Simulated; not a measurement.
# WO3Na, PBE +U: a self-consistent calculation at fixed positions

Program: an electronic-structure code (development build), plane waves with its own PAW datasets. The cell is a known structure type with other elements put in, at an estimated volume. It was generated, and needn't be a real material.

## Input

Lengths are in Å, energies in eV and positions fractional. Keys for the starting density, mixing and convergence are left out.

```yaml
crystal:
  lattice:
    - [4.02045007, 0.0, 0.0]
    - [0.0, 4.02045007, 0.0]
    - [0.0, 0.0, 4.02045007]
  atoms:
    - { symbol: W, position: [0.0, 0.0, 0.0], spin: 1.0 }
    - { symbol: O, position: [0.5, 0.0, 0.0] }
    - { symbol: O, position: [0.0, 0.5, 0.0] }
    - { symbol: O, position: [0.0, 0.0, 0.5] }
    - { symbol: Na, position: [0.5, 0.5, 0.5] }
kpoints:
  mp_grid: { grid: [5, 5, 5], shift: [0.0, 0.0, 0.0] }
magnetization:
  spin_polarized: true
scf:
  occupations: { method: fermi_dirac }
hamiltonian:
  pseudopotentials: { kind: paw }
  xc: pbe
  hubbard:
    projectors: all-electron-ortho-atomic
    sites: [{ species: W, l: d, u_eff: 3.82 }]
basis:
  ecutwfc: 420
```

## Result

- Free energy: -13572.0012 eV per cell, -2714.4002 eV per atom (its zero depends on the PAW datasets)
- Energy extrapolated to zero smearing: -13571.9901 eV per cell
- Valence electrons: 41
- k-points at the start of the run: 10
- Spin: collinear
- Total spin moment of the cell: about 1.0 μB

Electrons near each atom are the smooth valence density's integral over a sphere (radii in Å: W 1.40, O 0.95, Na 1.40). The spheres may overlap, only waves up to 11 Å⁻¹ are summed, and the values aren't ionic charges. The spin moments are the program's own, from other spheres that don't overlap.

| Atom | Electrons | Spin moment, μB |
|---|---|---|
| W 1 | 12.75 | 0.59 |
| O 2 | 5.73 | -0.06 |
| O 3 | 5.73 | -0.06 |
| O 4 | 5.73 | -0.06 |
| Na 5 | 8.18 | 0.00 |

Eigenvalues of the Hubbard occupation matrices (spin up; spin down):

- W 1 5d: 0.35 0.35 0.61 0.61 0.61; 0.23 0.23 0.23 0.33 0.33

Long-wave Fourier components of the smooth valence density, as its integral over the cell times exp(-iG·r), in electrons:

| h k l | d, Å | Re | Im |
|---|---|---|---|
| 0 0 1 | 4.021 | 7.04 | 0.00 |
| 0 1 0 | 4.021 | 7.04 | 0.00 |
| 1 0 0 | 4.021 | 7.04 | 0.00 |
| 0 1 1 | 2.843 | 8.82 | 0.00 |
| 0 1 -1 | 2.843 | 8.82 | 0.00 |
| 1 0 1 | 2.843 | 8.82 | 0.00 |
| 1 0 -1 | 2.843 | 8.82 | 0.00 |
| 1 1 0 | 2.843 | 8.82 | 0.00 |
| 1 -1 0 | 2.843 | 8.82 | 0.00 |
| 1 1 1 | 2.321 | -11.6 | 0.00 |
| 1 1 -1 | 2.321 | -11.6 | 0.00 |
| 1 -1 1 | 2.321 | -11.6 | 0.00 |
| 1 -1 -1 | 2.321 | -11.6 | 0.00 |
| 0 0 2 | 2.010 | 18.4 | 0.00 |

This state isn't known to be the ground state.
